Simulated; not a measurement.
# Ta3Sn6, a composed functional: a self-consistent calculation at fixed positions

Program: an electronic-structure code (development build), plane waves with its own PAW datasets. The cell is a known structure type with other elements put in, at an estimated volume. It was generated, and needn't be a real material.

## Input

Lengths are in Å, energies in eV and positions fractional. Keys for the starting density, mixing and convergence are left out.

```yaml
crystal:
  lattice:
    - [2.705439, 4.685954, 0.0]
    - [-2.705439, 4.685954, 0.0]
    - [0.0, 0.0, 8.348774]
  atoms:
    - { symbol: Ta, position: [0.5, 0.5, 0.5] }
    - { symbol: Ta, position: [0.5, 0.0, 0.83333] }
    - { symbol: Ta, position: [0.0, 0.5, 0.16667] }
    - { symbol: Sn, position: [0.167, 0.167, 0.5] }
    - { symbol: Sn, position: [0.833, 0.334, 0.83333] }
    - { symbol: Sn, position: [0.666, 0.167, 0.16667] }
    - { symbol: Sn, position: [0.833, 0.833, 0.5] }
    - { symbol: Sn, position: [0.167, 0.666, 0.83333] }
    - { symbol: Sn, position: [0.334, 0.833, 0.16667] }
kpoints:
  mp_grid: { grid: [2, 2, 1], shift: [0, 0, 0] }
magnetization:
  spin_polarized: false
scf:
  occupations: { method: fermi_dirac }
hamiltonian:
  pseudopotentials: { kind: paw }
  xc:
    exchange: hjs_pbesol
    correlation: pbesol
    exx: { coeff: 0.151, omega: 0.203 }
basis:
  ecutwfc: 420
```

## Result

The hybrid ran on the mesh above. Its free energy and density were then corrected to a 4×4×2 mesh, by adding the change that a PBEsol run showed between the two meshes.

- Free energy: -65263.7464 eV per cell, -7251.5274 eV per atom (its zero depends on the PAW datasets)
- Valence electrons: 123
- k-points at the start of the run: 2
- Spin: not polarised

Electrons near each atom are the smooth valence density's integral over a sphere (radii in Å: Ta 1.40, Sn 1.40). The spheres may overlap, only waves up to 11 Å⁻¹ are summed, and the values aren't ionic charges.

| Atom | Electrons |
|---|---|
| Ta 1 | 10.83 |
| Ta 2 | 10.83 |
| Ta 3 | 10.83 |
| Sn 4 | 12.25 |
| Sn 5 | 12.25 |
| Sn 6 | 12.25 |
| Sn 7 | 12.25 |
| Sn 8 | 12.25 |
| Sn 9 | 12.25 |

Long-wave Fourier components of the smooth valence density, as the integral over the cell of the density times exp(-iG·r), in electrons:

| h k l | d, Å | Re | Im |
|---|---|---|---|
| 0 1 0 | 4.686 | 1.24 | 0.00 |
| 1 0 0 | 4.686 | 1.24 | 0.00 |
| 1 1 0 | 4.686 | 1.24 | 0.00 |
| 0 1 1 | 4.086 | -1.47 | -2.54 |
| 0 1 -1 | 4.086 | -1.47 | 2.54 |
| 1 0 1 | 4.086 | -1.47 | 2.54 |
| 1 0 -1 | 4.086 | -1.47 | -2.54 |
| 1 1 1 | 4.086 | 2.94 | 0.00 |
| 1 1 -1 | 4.086 | 2.94 | 0.00 |
| 0 1 2 | 3.117 | 1.66 | -2.88 |
| 0 1 -2 | 3.117 | 1.66 | 2.88 |
| 1 0 2 | 3.117 | 1.66 | 2.88 |
| 1 0 -2 | 3.117 | 1.66 | -2.88 |
| 1 1 2 | 3.117 | -3.33 | 0.00 |

This state isn't known to be the ground state.
